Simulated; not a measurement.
# TbRhIn5, PBE: a self-consistent calculation at fixed positions

Program: an electronic-structure code (development build), plane waves with its own PAW datasets. The cell is a slab in vacuum. It was generated, and needn't be a real material.

## Input

Lengths are in Å, energies in eV and positions fractional. Keys for the starting density, mixing and convergence are left out.

```yaml
crystal:
  lattice:
    - [7.127073, 0.0, 0.0]
    - [0.049584, 4.439001, 0.0]
    - [0.0, 0.0, 14.327719]
  atoms:
    - { symbol: Tb, position: [0.997503, 0.997033, 0.078502] }
    - { symbol: Rh, position: [0.496383, 0.971681, 0.078548] }
    - { symbol: In, position: [0.01082, 0.482848, 0.233935] }
    - { symbol: In, position: [0.302443, 0.99613, 0.229377] }
    - { symbol: In, position: [0.303751, 0.498636, 0.079744] }
    - { symbol: In, position: [0.69957, 0.980777, 0.233584] }
    - { symbol: In, position: [0.697581, 0.466488, 0.079022] }
kpoints:
  mp_grid: { grid: [3, 4, 1], shift: [0.5, 0.0, 0.0] }
magnetization:
  spin_polarized: false
scf:
  occupations: { method: fermi_dirac }
  lower_state_search: "off"
hamiltonian:
  pseudopotentials: { kind: paw }
  xc: pbe
basis:
  ecutwfc: 420
```

## Result

- Free energy: -44329.5645 eV per cell, -6332.7949 eV per atom (its zero depends on the PAW datasets)
- Energy extrapolated to zero smearing: -44329.1020 eV per cell
- Valence electrons: 101
- k-points at the start of the run: 7
- Spin: not polarised

Electrons near each atom are the smooth valence density's integral over a sphere (radii in Å: Tb 1.40, Rh 1.40, In 1.40). The spheres may overlap, only waves up to 11 Å⁻¹ are summed, and the values aren't ionic charges.

| Atom | Electrons |
|---|---|
| Tb 1 | 16.96 |
| Rh 2 | 16.44 |
| In 3 | 11.48 |
| In 4 | 11.57 |
| In 5 | 11.70 |
| In 6 | 11.51 |
| In 7 | 11.67 |

Long-wave Fourier components of the smooth valence density, as the integral over the cell of the density times exp(-iG·r), in electrons:

| h k l | d, Å | Re | Im |
|---|---|---|---|
| 0 0 1 | 14.328 | 57.3 | -66.4 |
| 0 0 2 | 7.164 | -3.32 | -54.5 |
| 1 0 0 | 7.127 | -2.13 | -0.80 |
| 1 0 1 | 6.381 | -5.84 | -1.61 |
| 1 0 -1 | 6.381 | -4.33 | 0.86 |
| 1 0 2 | 5.052 | -7.69 | 4.61 |
| 1 0 -2 | 5.052 | -6.23 | -3.45 |
| 0 0 3 | 4.776 | -6.01 | -20.8 |
| 0 1 0 | 4.439 | 18.5 | 0.92 |
| 0 1 1 | 4.240 | 9.34 | -13.1 |
| 0 1 -1 | 4.240 | 8.11 | 14.1 |
| 1 0 3 | 3.967 | -0.98 | 9.23 |
| 1 0 -3 | 3.967 | -1.53 | -7.34 |
| 1 1 0 | 3.787 | -6.93 | -2.09 |

This state isn't known to be the ground state. Spin polarisation was switched off, and a magnetic state may lie much lower.
